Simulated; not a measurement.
# Bi4I2O8Lu2, PBE: a self-consistent calculation at fixed positions

Program: an electronic-structure code (development build), plane waves with its own PAW datasets. The cell is disordered. It was generated, and needn't be a real material.

## Input

Lengths are in Å, energies in eV and positions fractional. Keys for the starting density, mixing and convergence are left out.

```yaml
crystal:
  lattice:
    - [6.081054, -0.778117, -0.927075]
    - [0.81322, 6.702003, -0.63165]
    - [-0.547073, 1.273739, 7.507082]
  atoms:
    - { symbol: Bi, position: [0.53201, 0.034639, 0.289786] }
    - { symbol: Bi, position: [0.731864, 0.661151, 0.519329] }
    - { symbol: Bi, position: [0.066216, 0.291065, 0.684777] }
    - { symbol: Bi, position: [0.366741, 0.894663, 0.84573] }
    - { symbol: I, position: [0.855242, 0.358519, 0.294169] }
    - { symbol: I, position: [0.544197, 0.378535, 0.750696] }
    - { symbol: O, position: [0.22719, 0.787006, 0.112864] }
    - { symbol: O, position: [0.200011, 0.268018, 0.212718] }
    - { symbol: O, position: [0.872717, 0.688382, 0.168959] }
    - { symbol: O, position: [0.292228, 0.19068, 0.999619] }
    - { symbol: O, position: [0.219024, 0.103041, 0.437915] }
    - { symbol: O, position: [0.965271, 0.906853, 0.693861] }
    - { symbol: O, position: [0.671042, 0.641116, 0.94781] }
    - { symbol: O, position: [0.061368, 0.663984, 0.896811] }
    - { symbol: Lu, position: [0.873074, 0.04877, 0.999527] }
    - { symbol: Lu, position: [0.2162, 0.690004, 0.461778] }
kpoints:
  mp_grid: { grid: [3, 3, 3], shift: [0.5, 0.5, 0.0] }
magnetization:
  spin_polarized: false
scf:
  occupations: { method: fermi_dirac }
  lower_state_search: "off"
hamiltonian:
  pseudopotentials: { kind: paw }
  xc: pbe
basis:
  ecutwfc: 420
```

## Result

- Free energy: -98595.8465 eV per cell, -6162.2404 eV per atom (its zero depends on the PAW datasets)
- Energy extrapolated to zero smearing: -98595.6849 eV per cell
- Valence electrons: 192
- k-points at the start of the run: 14
- Spin: not polarised

Electrons near each atom are the smooth valence density's integral over a sphere (radii in Å: Bi 1.40, I 1.40, O 0.95, Lu 1.40). The spheres may overlap, only waves up to 11 Å⁻¹ are summed, and the values aren't ionic charges.

| Atom | Electrons |
|---|---|
| Bi 1 | 12.66 |
| Bi 2 | 12.86 |
| Bi 3 | 12.75 |
| Bi 4 | 12.66 |
| I 5 | 15.13 |
| I 6 | 15.11 |
| O 7 | 5.39 |
| O 8 | 5.36 |
| O 9 | 5.39 |
| O 10 | 5.45 |
| O 11 | 5.39 |
| O 12 | 5.44 |
| O 13 | 5.36 |
| O 14 | 5.28 |
| Lu 15 | 22.57 |
| Lu 16 | 22.67 |

Long-wave Fourier components of the smooth valence density, as its integral over the cell times exp(-iG·r), in electrons:

| h k l | d, Å | Re | Im |
|---|---|---|---|
| 0 0 1 | 7.397 | -0.61 | 1.13 |
| 0 1 0 | 6.764 | 8.75 | 4.73 |
| 1 0 0 | 6.020 | 18.6 | -3.50 |
| 1 0 -1 | 5.336 | -1.86 | 23.1 |
| 0 1 1 | 5.171 | 29.7 | -18.7 |
| 0 1 -1 | 4.830 | 30.6 | -8.23 |
| 1 1 0 | 4.551 | 12.1 | -8.05 |
| 1 -1 0 | 4.445 | -11.2 | -3.31 |
| 1 -1 -1 | 4.248 | 14.1 | -18.4 |
| 1 0 1 | 4.203 | 7.99 | 9.29 |
| 1 1 -1 | 4.133 | 7.60 | -7.56 |
| 0 0 2 | 3.698 | 8.95 | 15.9 |
| 1 1 1 | 3.662 | 4.93 | 20.7 |
| 1 0 -2 | 3.553 | 9.27 | 8.21 |

This state isn't known to be the ground state.
